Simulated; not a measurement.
# ScF3, PBE with spin-orbit coupling: a self-consistent calculation at fixed positions

Program: an electronic-structure code (development build), plane waves with its own PAW datasets. The cell matches entry 4127282 of the Crystallography Open Database, at 1.033 times its volume per atom.

## Input

Lengths are in Å, energies in eV and positions fractional. Keys for the starting density, mixing and convergence are left out.

```yaml
crystal:
  lattice:
    - [4.05558103, 0.0, 0.0]
    - [0.0, 4.05558103, 0.0]
    - [0.0, 0.0, 4.05558103]
  atoms:
    - { symbol: Sc, position: [0.0, 0.0, 0.0] }
    - { symbol: F, position: [0.5, 0.0, 0.0] }
    - { symbol: F, position: [0.0, 0.5, 0.0] }
    - { symbol: F, position: [0.0, 0.0, 0.5] }
kpoints:
  mp_grid: { grid: [5, 5, 5], shift: [0.5, 0.5, 0.5] }
magnetization:
  noncollinear: true
  spin_orbit: true
scf:
  occupations: { method: fermi_dirac }
hamiltonian:
  pseudopotentials: { kind: paw_fr }
  xc: pbe
basis:
  ecutwfc: 420
```

## Result

- Free energy: -4568.5215 eV per cell, -1142.1304 eV per atom (its zero depends on the PAW datasets)
- Energy extrapolated to zero smearing: -4568.5215 eV per cell
- Valence electrons: 32
- k-points at the start of the run: 10
- Spin: spinor wavefunctions, with every site's spin moment under 0.01 μB

Electrons near each atom are the smooth valence density's integral over a sphere (radii in Å: Sc 1.40, F 0.96). The spheres may overlap, only waves up to 11 Å⁻¹ are summed, and the values aren't ionic charges.

| Atom | Electrons |
|---|---|
| Sc 1 | 10.03 |
| F 2 | 6.74 |
| F 3 | 6.74 |
| F 4 | 6.74 |

Long-wave Fourier components of the smooth valence density, as its integral over the cell times exp(-iG·r), in electrons:

| h k l | d, Å | Re | Im |
|---|---|---|---|
| 0 0 1 | 4.056 | 13.7 | 0.00 |
| 0 1 0 | 4.056 | 13.7 | 0.00 |
| 1 0 0 | 4.056 | 13.7 | 0.00 |
| 0 1 1 | 2.868 | 0.61 | 0.00 |
| 0 1 -1 | 2.868 | 0.61 | 0.00 |
| 1 0 1 | 2.868 | 0.61 | 0.00 |
| 1 0 -1 | 2.868 | 0.61 | 0.00 |
| 1 1 0 | 2.868 | 0.61 | 0.00 |
| 1 -1 0 | 2.868 | 0.61 | 0.00 |
| 1 1 1 | 2.341 | -9.01 | 0.00 |
| 1 1 -1 | 2.341 | -9.01 | 0.00 |
| 1 -1 1 | 2.341 | -9.01 | 0.00 |
| 1 -1 -1 | 2.341 | -9.01 | 0.00 |
| 0 0 2 | 2.028 | 16.4 | 0.00 |

This state isn't known to be the ground state.
